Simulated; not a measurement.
# Fe3As3Mn3, PBE: a self-consistent calculation at fixed positions

Program: an electronic-structure code (development build), plane waves with its own PAW datasets. The cell is disordered. It was generated, and needn't be a real material.

## Input

Lengths are in Å, energies in eV and positions fractional. Keys for the starting density, mixing and convergence are left out.

```yaml
crystal:
  lattice:
    - [5.450764, 0.60817, -0.629294]
    - [-1.405846, 5.341098, -0.031206]
    - [-0.712605, 0.616715, 4.330844]
  atoms:
    - { symbol: Fe, position: [0.238179, 0.091279, 0.125831] }
    - { symbol: Fe, position: [0.655432, 0.881921, 0.515291] }
    - { symbol: Fe, position: [0.418227, 0.403312, 0.745933] }
    - { symbol: As, position: [0.040295, 0.147929, 0.563153] }
    - { symbol: As, position: [0.001763, 0.73521, 0.358368] }
    - { symbol: As, position: [0.789195, 0.088515, 0.026786] }
    - { symbol: Mn, position: [0.649606, 0.340174, 0.340677] }
    - { symbol: Mn, position: [0.333341, 0.659389, 0.119228] }
    - { symbol: Mn, position: [0.883276, 0.526357, 0.840693] }
kpoints:
  mp_grid: { grid: [4, 4, 4], shift: [0.0, 0.0, 0.0] }
magnetization:
  spin_polarized: false
scf:
  occupations: { method: fermi_dirac }
  lower_state_search: "off"
hamiltonian:
  pseudopotentials: { kind: paw }
  xc: pbe
basis:
  ecutwfc: 420
```

## Result

- Free energy: -39700.7808 eV per cell, -4411.1979 eV per atom (its zero depends on the PAW datasets)
- Energy extrapolated to zero smearing: -39700.4908 eV per cell
- Valence electrons: 138
- k-points at the start of the run: 36
- Spin: not polarised

Electrons near each atom are the smooth valence density's integral over a sphere (radii in Å: Fe 1.40, As 1.40, Mn 1.40). The spheres may overlap, only waves up to 11 Å⁻¹ are summed, and the values aren't ionic charges.

| Atom | Electrons |
|---|---|
| Fe 1 | 15.97 |
| Fe 2 | 15.89 |
| Fe 3 | 15.73 |
| As 4 | 14.52 |
| As 5 | 14.42 |
| As 6 | 14.50 |
| Mn 7 | 14.82 |
| Mn 8 | 14.48 |
| Mn 9 | 14.70 |

Long-wave Fourier components of the smooth valence density, as its integral over the cell times exp(-iG·r), in electrons:

| h k l | d, Å | Re | Im |
|---|---|---|---|
| 0 1 0 | 5.412 | 1.08 | -8.43 |
| 1 0 0 | 5.308 | 4.69 | 7.81 |
| 0 0 1 | 4.244 | -2.02 | -9.93 |
| 1 -1 0 | 4.008 | 9.81 | -1.88 |
| 1 0 -1 | 3.779 | 4.19 | -13.8 |
| 1 1 0 | 3.604 | 11.8 | 6.82 |
| 0 1 1 | 3.591 | 4.34 | -19.5 |
| 1 -1 -1 | 3.436 | -1.70 | -13.0 |
| 0 1 -1 | 3.135 | -13.4 | 10.2 |
| 1 0 1 | 2.989 | -7.76 | -13.1 |
| 1 1 -1 | 2.844 | 7.86 | 10.2 |
| 0 2 0 | 2.706 | 2.47 | -11.3 |
| 1 1 1 | 2.660 | 8.13 | -17.0 |
| 2 0 0 | 2.654 | -6.65 | 5.99 |

This state isn't known to be the ground state.
